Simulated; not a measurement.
# CePb3, PBE: a self-consistent calculation at fixed positions

Program: an electronic-structure code (development build), plane waves with its own PAW datasets. The cell is a known structure type with other elements put in, then strained and with its atoms displaced. It was generated, and needn't be a real material.

## Input

Lengths are in Å, energies in eV and positions fractional. Keys for the starting density, mixing and convergence are left out.

```yaml
crystal:
  lattice:
    - [4.889943, -0.046701, 0.050438]
    - [-0.046701, 4.869597, 0.034678]
    - [0.050438, 0.034678, 4.824197]
  atoms:
    - { symbol: Ce, position: [0.957898, 0.978561, 0.028081] }
    - { symbol: Pb, position: [0.022523, 0.387879, 0.572178] }
    - { symbol: Pb, position: [0.506851, 0.010761, 0.455629] }
    - { symbol: Pb, position: [0.527851, 0.519492, 0.962674] }
kpoints:
  mp_grid: { grid: [4, 4, 4], shift: [0.5, 0.5, 0.5] }
magnetization:
  spin_polarized: false
scf:
  occupations: { method: fermi_dirac }
  lower_state_search: "off"
hamiltonian:
  pseudopotentials: { kind: paw }
  xc: pbe
basis:
  ecutwfc: 420
```

## Result

- Free energy: -42295.1281 eV per cell, -10573.7820 eV per atom (its zero depends on the PAW datasets)
- Energy extrapolated to zero smearing: -42295.0082 eV per cell
- Valence electrons: 54
- k-points at the start of the run: 32
- Spin: not polarised

Electrons near each atom are the smooth valence density's integral over a sphere (radii in Å: Ce 1.40, Pb 1.40). The spheres may overlap, only waves up to 11 Å⁻¹ are summed, and the values aren't ionic charges.

| Atom | Electrons |
|---|---|
| Ce 1 | 9.42 |
| Pb 2 | 12.16 |
| Pb 3 | 12.12 |
| Pb 4 | 12.10 |

Long-wave Fourier components of the smooth valence density, as its integral over the cell times exp(-iG·r), in electrons:

| h k l | d, Å | Re | Im |
|---|---|---|---|
| 1 0 0 | 4.888 | -2.91 | 2.96 |
| 0 1 0 | 4.869 | -0.17 | -5.29 |
| 0 0 1 | 4.823 | -1.64 | 2.81 |
| 1 -1 0 | 3.483 | -0.11 | 6.62 |
| 1 0 1 | 3.470 | -1.72 | 6.86 |
| 0 1 1 | 3.452 | -2.95 | -0.88 |
| 1 1 0 | 3.417 | -2.45 | -3.92 |
| 0 1 -1 | 3.402 | -7.24 | 15.2 |
| 1 0 -1 | 3.398 | -2.88 | 0.48 |
| 1 -1 1 | 2.830 | 19.6 | -3.52 |
| 1 1 1 | 2.821 | 24.8 | 2.40 |
| 1 -1 -1 | 2.818 | 23.8 | -5.15 |
| 1 1 -1 | 2.756 | 18.9 | 1.84 |
| 2 0 0 | 2.444 | 19.4 | -2.62 |

This state isn't known to be the ground state.
